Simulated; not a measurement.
# Rb2CrCl4, r2SCAN: a self-consistent calculation at fixed positions

Program: an electronic-structure code (development build), plane waves with its own PAW datasets. The cell matches entry 1533153 of the Crystallography Open Database, at 1.043 times its volume per atom.

## Input

Lengths are in Å, energies in eV and positions fractional. Keys for the starting density, mixing and convergence are left out.

```yaml
crystal:
  lattice:
    - [0.0, 5.21527, 0.0]
    - [5.21527, 0.0, 0.0]
    - [2.607635, 2.607635, -7.996848]
  atoms:
    - { symbol: Rb, position: [0.362, 0.362, 0.276] }
    - { symbol: Rb, position: [0.638, 0.638, 0.724] }
    - { symbol: Cr, position: [0.0, 0.0, 0.0] }
    - { symbol: Cl, position: [0.6544, 0.1544, 0.6912] }
    - { symbol: Cl, position: [0.1544, 0.6544, 0.6912] }
    - { symbol: Cl, position: [0.3456, 0.8456, 0.3088] }
    - { symbol: Cl, position: [0.8456, 0.3456, 0.3088] }
kpoints:
  mp_grid: { grid: [4, 4, 3], shift: [0.5, 0.5, 0.5] }
magnetization:
  spin_polarized: false
scf:
  occupations: { method: fermi_dirac, width: 0.0619 }
  lower_state_search: "off"
hamiltonian:
  pseudopotentials: { kind: paw }
  xc: r2scan
basis:
  ecutwfc: 500
```

## Result

- Free energy: -14271.3429 eV per cell, -2038.7633 eV per atom (its zero depends on the PAW datasets)
- Energy extrapolated to zero smearing: -14271.3164 eV per cell
- Valence electrons: 60
- k-points at the start of the run: 16
- Spin: not polarised

Electrons near each atom are the smooth valence density's integral over a sphere (radii in Å: Rb 1.40, Cr 1.40, Cl 1.28). The spheres may overlap, only waves up to 11 Å⁻¹ are summed, and the values aren't ionic charges.

| Atom | Electrons |
|---|---|
| Rb 1 | 7.71 |
| Rb 2 | 7.71 |
| Cr 3 | 12.29 |
| Cl 4 | 6.23 |
| Cl 5 | 6.23 |
| Cl 6 | 6.23 |
| Cl 7 | 6.23 |

Long-wave Fourier components of the smooth valence density, as its integral over the cell times exp(-iG·r), in electrons:

| h k l | d, Å | Re | Im |
|---|---|---|---|
| 0 0 1 | 7.997 | 0.79 | 0.00 |
| 0 1 0 | 4.958 | 3.05 | 0.00 |
| 0 1 1 | 4.958 | 3.05 | 0.00 |
| 1 0 0 | 4.958 | 3.05 | 0.00 |
| 1 0 1 | 4.958 | 3.05 | 0.00 |
| 0 0 2 | 3.998 | -14.8 | 0.00 |
| 0 1 2 | 3.728 | 19.5 | 0.00 |
| 0 1 -1 | 3.728 | 19.5 | 0.00 |
| 1 0 2 | 3.728 | 19.5 | 0.00 |
| 1 0 -1 | 3.728 | 19.5 | 0.00 |
| 1 1 1 | 3.688 | 2.69 | 0.00 |
| 1 -1 0 | 3.688 | 2.69 | 0.00 |
| 1 1 0 | 3.349 | 14.0 | 0.00 |
| 1 1 2 | 3.349 | 14.0 | 0.00 |

This state isn't known to be the ground state.
